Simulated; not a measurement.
# CuMn2S2, r2SCAN: a self-consistent calculation at fixed positions

Program: an electronic-structure code (development build), plane waves with its own PAW datasets. The cell is a known structure type with other elements put in, at an estimated volume. It was generated, and needn't be a real material.

## Input

Lengths are in Å, energies in eV and positions fractional. Keys for the starting density, mixing and convergence are left out.

```yaml
crystal:
  lattice:
    - [0.0, 3.57631493, 0.0]
    - [3.57631493, 0.0, 0.0]
    - [1.78815797, 1.78815797, -6.33394393]
  atoms:
    - { symbol: Cu, position: [0.0, 0.0, 0.0] }
    - { symbol: Mn, position: [0.75, 0.25, 0.5] }
    - { symbol: Mn, position: [0.25, 0.75, 0.5] }
    - { symbol: S, position: [0.36, 0.36, 0.28] }
    - { symbol: S, position: [0.64, 0.64, 0.72] }
kpoints:
  mp_grid: { grid: [5, 5, 3], shift: [0.0, 0.0, 0.0] }
magnetization:
  spin_polarized: false
scf:
  occupations: { method: fermi_dirac, width: 0.0167 }
  lower_state_search: "off"
hamiltonian:
  pseudopotentials: { kind: paw }
  xc: r2scan
basis:
  ecutwfc: 500
```

## Result

- Free energy: -16249.6059 eV per cell, -3249.9212 eV per atom (its zero depends on the PAW datasets)
- Energy extrapolated to zero smearing: -16249.6023 eV per cell
- Valence electrons: 61
- k-points at the start of the run: 24
- Spin: not polarised

Electrons near each atom are the smooth valence density's integral over a sphere (radii in Å: Cu 1.40, Mn 1.40, S 1.32). The spheres may overlap, only waves up to 11 Å⁻¹ are summed, and the values aren't ionic charges.

| Atom | Electrons |
|---|---|
| Cu 1 | 17.90 |
| Mn 2 | 15.14 |
| Mn 3 | 15.14 |
| S 4 | 5.62 |
| S 5 | 5.62 |

Long-wave Fourier components of the smooth valence density, as its integral over the cell times exp(-iG·r), in electrons:

| h k l | d, Å | Re | Im |
|---|---|---|---|
| 0 0 1 | 6.334 | -11.5 | 0.00 |
| 0 1 0 | 3.442 | 11.3 | 0.00 |
| 0 1 1 | 3.442 | 11.3 | 0.00 |
| 1 0 0 | 3.442 | 11.3 | 0.00 |
| 1 0 1 | 3.442 | 11.3 | 0.00 |
| 0 0 2 | 3.167 | 31.3 | 0.00 |
| 0 1 2 | 2.729 | 17.7 | 0.00 |
| 0 1 -1 | 2.729 | 17.7 | 0.00 |
| 1 0 2 | 2.729 | 17.7 | 0.00 |
| 1 0 -1 | 2.729 | 17.7 | 0.00 |
| 1 1 1 | 2.529 | -1.41 | 0.00 |
| 1 -1 0 | 2.529 | -1.41 | 0.00 |
| 1 1 0 | 2.349 | 29.7 | 0.00 |
| 1 1 2 | 2.349 | 29.7 | 0.00 |

This state isn't known to be the ground state.
